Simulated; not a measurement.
# ScB2Co3, PBE: a self-consistent calculation at fixed positions

Program: an electronic-structure code (development build), plane waves with its own PAW datasets. The cell is a crystal's, with a point defect. It was generated, and needn't be a real material.

## Input

Lengths are in Å, energies in eV and positions fractional. Keys for the starting density, mixing and convergence are left out.

```yaml
crystal:
  lattice:
    - [4.824472, -0.030934, -0.010714]
    - [-2.439026, 4.272948, -0.037451]
    - [-0.006602, -0.030457, 3.008265]
  atoms:
    - { symbol: Sc, position: [0.002206, 0.000518, 0.99676] }
    - { symbol: B, position: [0.337459, 0.675129, 0.002293] }
    - { symbol: Co, position: [0.672909, 0.344423, 0.993958] }
    - { symbol: Co, position: [0.504565, 0.005164, 0.513981] }
    - { symbol: Co, position: [0.493379, 0.494273, 0.484133] }
    - { symbol: B, position: [0.00465, 0.495222, 0.50424] }
kpoints:
  mp_grid: { grid: [4, 4, 6], shift: [0.0, 0.5, 0.5] }
magnetization:
  spin_polarized: false
scf:
  occupations: { method: fermi_dirac }
  lower_state_search: "off"
hamiltonian:
  pseudopotentials: { kind: paw }
  xc: pbe
basis:
  ecutwfc: 420
```

## Result

- Free energy: -17825.3419 eV per cell, -2970.8903 eV per atom (its zero depends on the PAW datasets)
- Energy extrapolated to zero smearing: -17825.2433 eV per cell
- Valence electrons: 68
- k-points at the start of the run: 48
- Spin: not polarised

Electrons near each atom are the smooth valence density's integral over a sphere (radii in Å: Sc 1.40, B 1.15, Co 1.39). The spheres may overlap, only waves up to 11 Å⁻¹ are summed, and the values aren't ionic charges.

| Atom | Electrons |
|---|---|
| Sc 1 | 9.61 |
| B 2 | 3.00 |
| Co 3 | 18.28 |
| Co 4 | 17.74 |
| Co 5 | 17.82 |
| B 6 | 2.82 |

Long-wave Fourier components of the smooth valence density, as its integral over the cell times exp(-iG·r), in electrons:

| h k l | d, Å | Re | Im |
|---|---|---|---|
| 0 1 0 | 4.257 | -2.95 | -11.3 |
| 1 -1 0 | 4.220 | -1.85 | -11.0 |
| 1 0 0 | 4.174 | -26.6 | 10.7 |
| 0 0 1 | 3.008 | -6.13 | 0.47 |
| 0 1 -1 | 2.480 | -0.91 | -9.68 |
| 1 -2 0 | 2.460 | -4.27 | 1.01 |
| 1 0 -1 | 2.457 | 21.4 | 9.17 |
| 1 -1 1 | 2.456 | 0.75 | -11.4 |
| 1 -1 -1 | 2.442 | -0.07 | -6.97 |
| 0 1 1 | 2.433 | -0.24 | -5.71 |
| 1 1 0 | 2.432 | 16.1 | 0.07 |
| 1 0 1 | 2.424 | 20.3 | 9.26 |
| 2 -1 0 | 2.412 | 16.1 | -1.03 |
| 0 2 0 | 2.128 | 20.9 | 8.99 |

This state isn't known to be the ground state.
